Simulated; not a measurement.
# La2Be2O6, r2SCAN: a self-consistent calculation at fixed positions

Program: an electronic-structure code (development build), plane waves with its own PAW datasets. The cell is a known structure type with other elements put in, at an estimated volume. It was generated, and needn't be a real material.

## Input

Lengths are in Å, energies in eV and positions fractional. Keys for the starting density, mixing and convergence are left out.

```yaml
crystal:
  lattice:
    - [2.782096, 1.606242, 4.508653]
    - [-2.782096, 1.606242, 4.508653]
    - [0.0, -3.212485, 4.508653]
  atoms:
    - { symbol: La, position: [0.25, 0.25, 0.25] }
    - { symbol: La, position: [0.75, 0.75, 0.75] }
    - { symbol: Be, position: [0.0, 0.0, 0.0] }
    - { symbol: Be, position: [0.5, 0.5, 0.5] }
    - { symbol: O, position: [0.30786, 0.19204, 0.75] }
    - { symbol: O, position: [0.75, 0.30786, 0.19204] }
    - { symbol: O, position: [0.19204, 0.75, 0.30786] }
    - { symbol: O, position: [0.69214, 0.80796, 0.25] }
    - { symbol: O, position: [0.25, 0.69214, 0.80796] }
    - { symbol: O, position: [0.80796, 0.25, 0.69214] }
kpoints:
  mp_grid: { grid: [4, 4, 4], shift: [0.5, 0.5, 0.5] }
magnetization:
  spin_polarized: false
scf:
  occupations: { method: fermi_dirac }
  lower_state_search: "off"
hamiltonian:
  pseudopotentials: { kind: paw }
  xc: r2scan
basis:
  ecutwfc: 500
```

## Result

- Free energy: -16137.0936 eV per cell, -1613.7094 eV per atom (its zero depends on the PAW datasets)
- Energy extrapolated to zero smearing: -16136.9463 eV per cell
- Valence electrons: 62
- k-points at the start of the run: 12
- Spin: not polarised

Electrons near each atom are the smooth valence density's integral over a sphere (radii in Å: La 1.40, Be 1.31, O 0.95). The spheres may overlap, only waves up to 11 Å⁻¹ are summed, and the values aren't ionic charges.

| Atom | Electrons |
|---|---|
| La 1 | 8.09 |
| La 2 | 8.09 |
| Be 3 | 2.03 |
| Be 4 | 2.02 |
| O 5 | 5.61 |
| O 6 | 5.61 |
| O 7 | 5.61 |
| O 8 | 5.61 |
| O 9 | 5.61 |
| O 10 | 5.61 |

Long-wave Fourier components of the smooth valence density, as its integral over the cell times exp(-iG·r), in electrons:

| h k l | d, Å | Re | Im |
|---|---|---|---|
| 1 1 1 | 4.509 | 0.02 | 0.00 |
| 0 1 1 | 3.924 | -1.00 | 0.00 |
| 1 0 1 | 3.924 | -1.00 | 0.00 |
| 1 1 0 | 3.924 | -1.00 | 0.00 |
| 0 1 -1 | 2.782 | -2.02 | 0.00 |
| 1 0 -1 | 2.782 | -2.02 | 0.00 |
| 1 -1 0 | 2.782 | -2.02 | 0.00 |
| 1 1 2 | 2.768 | 0.12 | 0.00 |
| 1 2 1 | 2.768 | 0.12 | 0.00 |
| 2 1 1 | 2.768 | 0.12 | 0.00 |
| 0 1 2 | 2.368 | -10.3 | 0.00 |
| 1 0 2 | 2.368 | 10.2 | 0.00 |
| 1 2 0 | 2.368 | -10.3 | 0.00 |
| 2 1 0 | 2.368 | 10.2 | 0.00 |

This state isn't known to be the ground state.
